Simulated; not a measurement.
# Hg2Au2Eu2, r2SCAN: a self-consistent calculation at fixed positions

Program: an electronic-structure code (development build), plane waves with its own PAW datasets. The cell is a known structure type with other elements put in, then strained and with its atoms displaced. It was generated, and needn't be a real material.

## Input

Lengths are in Å, energies in eV and positions fractional. Keys for the starting density, mixing and convergence are left out.

```yaml
crystal:
  lattice:
    - [2.303042, 4.156175, -0.074064]
    - [-2.214799, 4.105227, -0.133831]
    - [0.108628, -0.218154, 8.442204]
  atoms:
    - { symbol: Hg, position: [0.351872, 0.332481, 0.246984] }
    - { symbol: Hg, position: [0.697373, 0.657763, 0.759576] }
    - { symbol: Au, position: [0.324057, 0.367306, 0.743548] }
    - { symbol: Au, position: [0.699782, 0.648972, 0.252042] }
    - { symbol: Eu, position: [0.955676, 0.047588, 0.009019] }
    - { symbol: Eu, position: [0.022715, 0.007557, 0.500859] }
kpoints:
  mp_grid: { grid: [5, 5, 2], shift: [0.0, 0.5, 0.0] }
magnetization:
  spin_polarized: false
scf:
  occupations: { method: fermi_dirac }
  lower_state_search: standard
hamiltonian:
  pseudopotentials: { kind: paw }
  xc: r2scan
basis:
  ecutwfc: 500
```

## Result

- Free energy: -71531.4980 eV per cell, -11921.9163 eV per atom (its zero depends on the PAW datasets)
- Energy extrapolated to zero smearing: -71531.3315 eV per cell
- Valence electrons: 112
- k-points at the start of the run: 26
- Spin: not polarised

Electrons near each atom are the smooth valence density's integral over a sphere (radii in Å: Hg 1.40, Au 1.40, Eu 1.40). The spheres may overlap, only waves up to 11 Å⁻¹ are summed, and the values aren't ionic charges.

| Atom | Electrons |
|---|---|
| Hg 1 | 18.79 |
| Hg 2 | 18.78 |
| Au 3 | 17.96 |
| Au 4 | 17.97 |
| Eu 5 | 14.64 |
| Eu 6 | 14.62 |

Long-wave Fourier components of the smooth valence density, as its integral over the cell times exp(-iG·r), in electrons:

| h k l | d, Å | Re | Im |
|---|---|---|---|
| 0 0 1 | 8.432 | 0.51 | -0.84 |
| 0 0 2 | 4.216 | -36.2 | -1.07 |
| 1 1 0 | 4.126 | -5.47 | 1.17 |
| 1 0 0 | 4.000 | -1.77 | 4.59 |
| 0 1 0 | 3.924 | -10.8 | -3.59 |
| 1 1 -1 | 3.784 | -0.91 | 1.72 |
| 1 1 1 | 3.633 | 0.58 | 0.45 |
| 0 1 -1 | 3.624 | 3.03 | 0.36 |
| 1 0 -1 | 3.616 | -0.65 | 4.07 |
| 1 0 1 | 3.613 | -0.30 | 7.04 |
| 0 1 1 | 3.494 | -4.21 | -4.22 |
| 1 1 -2 | 3.028 | 40.2 | -3.29 |
| 0 1 -2 | 2.943 | 48.6 | -2.26 |
| 1 0 -2 | 2.903 | 40.5 | -0.15 |

This state isn't known to be the ground state.
